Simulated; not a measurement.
# Re2Ag2O8, a composed functional: a self-consistent calculation at fixed positions

Program: an electronic-structure code (development build), plane waves with its own PAW datasets. The cell is a known structure type with other elements put in, at an estimated volume. It was generated, and needn't be a real material.

## Input

Lengths are in Å, energies in eV and positions fractional. Keys for the starting density, mixing and convergence are left out.

```yaml
crystal:
  lattice:
    - [4.74675624, 0.0, 0.0]
    - [0.01593763, 5.7071646, 0.0]
    - [0.29052224, -0.04622349, 5.19618251]
  atoms:
    - { symbol: Re, position: [0.0, 0.1867, 0.25] }
    - { symbol: Re, position: [0.0, 0.8133, 0.75] }
    - { symbol: Ag, position: [0.5, 0.6701, 0.25] }
    - { symbol: Ag, position: [0.5, 0.3299, 0.75] }
    - { symbol: O, position: [0.253, 0.397, 0.3852] }
    - { symbol: O, position: [0.747, 0.397, 0.1148] }
    - { symbol: O, position: [0.747, 0.603, 0.6148] }
    - { symbol: O, position: [0.253, 0.603, 0.8852] }
    - { symbol: O, position: [0.226, 0.897, 0.4263] }
    - { symbol: O, position: [0.774, 0.897, 0.0737] }
    - { symbol: O, position: [0.774, 0.103, 0.5737] }
    - { symbol: O, position: [0.226, 0.103, 0.9263] }
kpoints:
  mp_grid: { grid: [4, 3, 4], shift: [0.5, 0.5, 0.0] }
magnetization:
  spin_polarized: false
scf:
  occupations: { method: gaussian, width: 0.0369 }
  lower_state_search: "off"
hamiltonian:
  pseudopotentials: { kind: paw }
  xc: { exchange: r2scan, correlation: pbe }
basis:
  ecutwfc: 500
```

## Result

- Free energy: -41504.9299 eV per cell, -3458.7442 eV per atom (its zero depends on the PAW datasets)
- Energy extrapolated to zero smearing: -41504.9287 eV per cell
- Valence electrons: 116
- k-points at the start of the run: 24
- Spin: not polarised

Electrons near each atom are the smooth valence density's integral over a sphere (radii in Å: Re 1.40, Ag 1.40, O 0.95). The spheres may overlap, only waves up to 11 Å⁻¹ are summed, and the values aren't ionic charges.

| Atom | Electrons |
|---|---|
| Re 1 | 14.01 |
| Re 2 | 14.01 |
| Ag 3 | 18.45 |
| Ag 4 | 18.45 |
| O 5 | 5.72 |
| O 6 | 5.72 |
| O 7 | 5.72 |
| O 8 | 5.72 |
| O 9 | 5.72 |
| O 10 | 5.72 |
| O 11 | 5.72 |
| O 12 | 5.72 |

Long-wave Fourier components of the smooth valence density, as the integral over the cell of the density times exp(-iG·r), in electrons:

| h k l | d, Å | Re | Im |
|---|---|---|---|
| 0 1 0 | 5.707 | -6.58 | 0.00 |
| 1 0 0 | 4.739 | -6.40 | 0.00 |
| 0 1 -1 | 3.859 | -4.79 | 0.00 |
| 0 1 1 | 3.825 | 4.80 | 0.00 |
| 1 1 0 | 3.652 | 23.5 | 0.00 |
| 1 -1 0 | 3.640 | 23.4 | 0.00 |
| 1 -1 1 | 3.052 | 37.7 | 0.00 |
| 1 1 1 | 3.042 | -37.6 | 0.00 |
| 1 1 -1 | 2.937 | 33.9 | 0.00 |
| 1 -1 -1 | 2.916 | -33.6 | 0.00 |
| 0 2 0 | 2.853 | -14.3 | 0.00 |
| 0 0 2 | 2.598 | -24.2 | 0.00 |
| 0 2 -1 | 2.511 | 11.1 | 0.00 |
| 0 2 1 | 2.492 | -11.0 | 0.00 |

This state isn't known to be the ground state.
